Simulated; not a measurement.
# Pt4Si4, PBE: a self-consistent calculation at fixed positions

Program: an electronic-structure code (development build), plane waves with its own PAW datasets. The cell matches entry 9008940 of the Crystallography Open Database, at 0.986 times its volume per atom.

## Input

Lengths are in Å, energies in eV and positions fractional. Keys for the starting density, mixing and convergence are left out.

```yaml
crystal:
  lattice:
    - [5.904446, 0.0, 0.0]
    - [0.0, 5.569011, 0.0]
    - [0.0, 0.0, 3.586264]
  atoms:
    - { symbol: Pt, position: [0.195, 0.01, 0.25] }
    - { symbol: Pt, position: [0.805, 0.99, 0.75] }
    - { symbol: Pt, position: [0.695, 0.49, 0.75] }
    - { symbol: Pt, position: [0.305, 0.51, 0.25] }
    - { symbol: Si, position: [0.59, 0.195, 0.25] }
    - { symbol: Si, position: [0.41, 0.805, 0.75] }
    - { symbol: Si, position: [0.09, 0.305, 0.75] }
    - { symbol: Si, position: [0.91, 0.695, 0.25] }
kpoints:
  mp_grid: { grid: [3, 3, 5], shift: [0.0, 0.5, 0.0] }
magnetization:
  spin_polarized: false
scf:
  occupations: { method: fermi_dirac }
  lower_state_search: "off"
hamiltonian:
  pseudopotentials: { kind: paw }
  xc: pbe
basis:
  ecutwfc: 420
```

## Result

- Free energy: -52640.2975 eV per cell, -6580.0372 eV per atom (its zero depends on the PAW datasets)
- Energy extrapolated to zero smearing: -52640.2551 eV per cell
- Valence electrons: 88
- k-points at the start of the run: 12
- Spin: not polarised

Electrons near each atom are the smooth valence density's integral over a sphere (radii in Å: Pt 1.40, Si 1.40). The spheres may overlap, only waves up to 11 Å⁻¹ are summed, and the values aren't ionic charges.

| Atom | Electrons |
|---|---|
| Pt 1 | 17.35 |
| Pt 2 | 17.35 |
| Pt 3 | 17.35 |
| Pt 4 | 17.35 |
| Si 5 | 3.77 |
| Si 6 | 3.77 |
| Si 7 | 3.77 |
| Si 8 | 3.77 |

Long-wave Fourier components of the smooth valence density, as its integral over the cell times exp(-iG·r), in electrons:

| h k l | d, Å | Re | Im |
|---|---|---|---|
| 1 1 0 | 4.051 | 16.0 | 0.00 |
| 1 -1 0 | 4.051 | 16.0 | 0.00 |
| 1 0 1 | 3.065 | -39.2 | 0.00 |
| 1 0 -1 | 3.065 | 39.2 | 0.00 |
| 2 0 0 | 2.952 | -31.3 | 0.00 |
| 0 2 0 | 2.784 | 37.5 | 0.00 |
| 1 1 1 | 2.685 | 1.41 | 0.00 |
| 1 1 -1 | 2.685 | -1.41 | 0.00 |
| 1 -1 1 | 2.685 | -1.41 | 0.00 |
| 1 -1 -1 | 2.685 | 1.41 | 0.00 |
| 2 1 0 | 2.608 | -3.62 | 0.00 |
| 2 -1 0 | 2.608 | 3.62 | 0.00 |
| 1 2 0 | 2.518 | -3.48 | 0.00 |
| 1 -2 0 | 2.518 | 3.48 | 0.00 |

This state isn't known to be the ground state.
